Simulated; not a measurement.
# C4B4Nd2, r2SCAN: a self-consistent calculation at fixed positions

Program: an electronic-structure code (development build), plane waves with its own PAW datasets. The cell is a known structure type with other elements put in, at an estimated volume. It was generated, and needn't be a real material.

## Input

Lengths are in Å, energies in eV and positions fractional. Keys for the starting density, mixing and convergence are left out.

```yaml
crystal:
  lattice:
    - [5.491994, 0.0, 0.0]
    - [0.0, 5.491994, 0.0]
    - [0.0, 0.0, 3.68061]
  atoms:
    - { symbol: C, position: [0.1626, 0.6626, 0.5] }
    - { symbol: C, position: [0.3374, 0.1626, 0.5] }
    - { symbol: C, position: [0.8374, 0.3374, 0.5] }
    - { symbol: C, position: [0.6626, 0.8374, 0.5] }
    - { symbol: B, position: [0.3622, 0.8622, 0.5] }
    - { symbol: B, position: [0.1378, 0.3622, 0.5] }
    - { symbol: B, position: [0.6378, 0.1378, 0.5] }
    - { symbol: B, position: [0.8622, 0.6378, 0.5] }
    - { symbol: Nd, position: [0.0, 0.0, 0.0] }
    - { symbol: Nd, position: [0.5, 0.5, 0.0] }
kpoints:
  mp_grid: { grid: [4, 4, 5], shift: [0.5, 0.5, 0.5] }
magnetization:
  spin_polarized: false
scf:
  occupations: { method: fermi_dirac, width: 0.03 }
  lower_state_search: standard
hamiltonian:
  pseudopotentials: { kind: paw }
  xc: r2scan
basis:
  ecutwfc: 500
```

## Result

- Free energy: -16322.7319 eV per cell, -1632.2732 eV per atom (its zero depends on the PAW datasets)
- Energy extrapolated to zero smearing: -16322.6993 eV per cell
- Valence electrons: 56
- k-points at the start of the run: 40 (the crystal's symmetry wasn't imposed)
- Spin: not polarised

Electrons near each atom are the smooth valence density's integral over a sphere (radii in Å: C 1.06, B 1.15, Nd 1.40). The spheres may overlap, only waves up to 11 Å⁻¹ are summed, and the values aren't ionic charges.

| Atom | Electrons |
|---|---|
| C 1 | 4.20 |
| C 2 | 4.20 |
| C 3 | 4.20 |
| C 4 | 4.20 |
| B 5 | 3.59 |
| B 6 | 3.59 |
| B 7 | 3.59 |
| B 8 | 3.59 |
| Nd 9 | 11.60 |
| Nd 10 | 11.60 |

Long-wave Fourier components of the smooth valence density, as its integral over the cell times exp(-iG·r), in electrons:

| h k l | d, Å | Re | Im |
|---|---|---|---|
| 1 1 0 | 3.883 | 10.8 | 0.00 |
| 1 -1 0 | 3.883 | 10.8 | 0.00 |
| 0 0 1 | 3.681 | -2.14 | 0.00 |
| 0 2 0 | 2.746 | 6.63 | 0.00 |
| 2 0 0 | 2.746 | 6.63 | 0.00 |
| 1 1 1 | 2.671 | 15.3 | 0.00 |
| 1 1 -1 | 2.671 | 15.3 | 0.00 |
| 1 -1 1 | 2.671 | 15.3 | 0.00 |
| 1 -1 -1 | 2.671 | 15.3 | 0.00 |
| 1 2 0 | 2.456 | -2.92 | 0.00 |
| 1 -2 0 | 2.456 | 2.93 | 0.00 |
| 2 1 0 | 2.456 | 2.92 | 0.00 |
| 2 -1 0 | 2.456 | -2.93 | 0.00 |
| 0 2 1 | 2.201 | 11.3 | 0.00 |

This state isn't known to be the ground state.
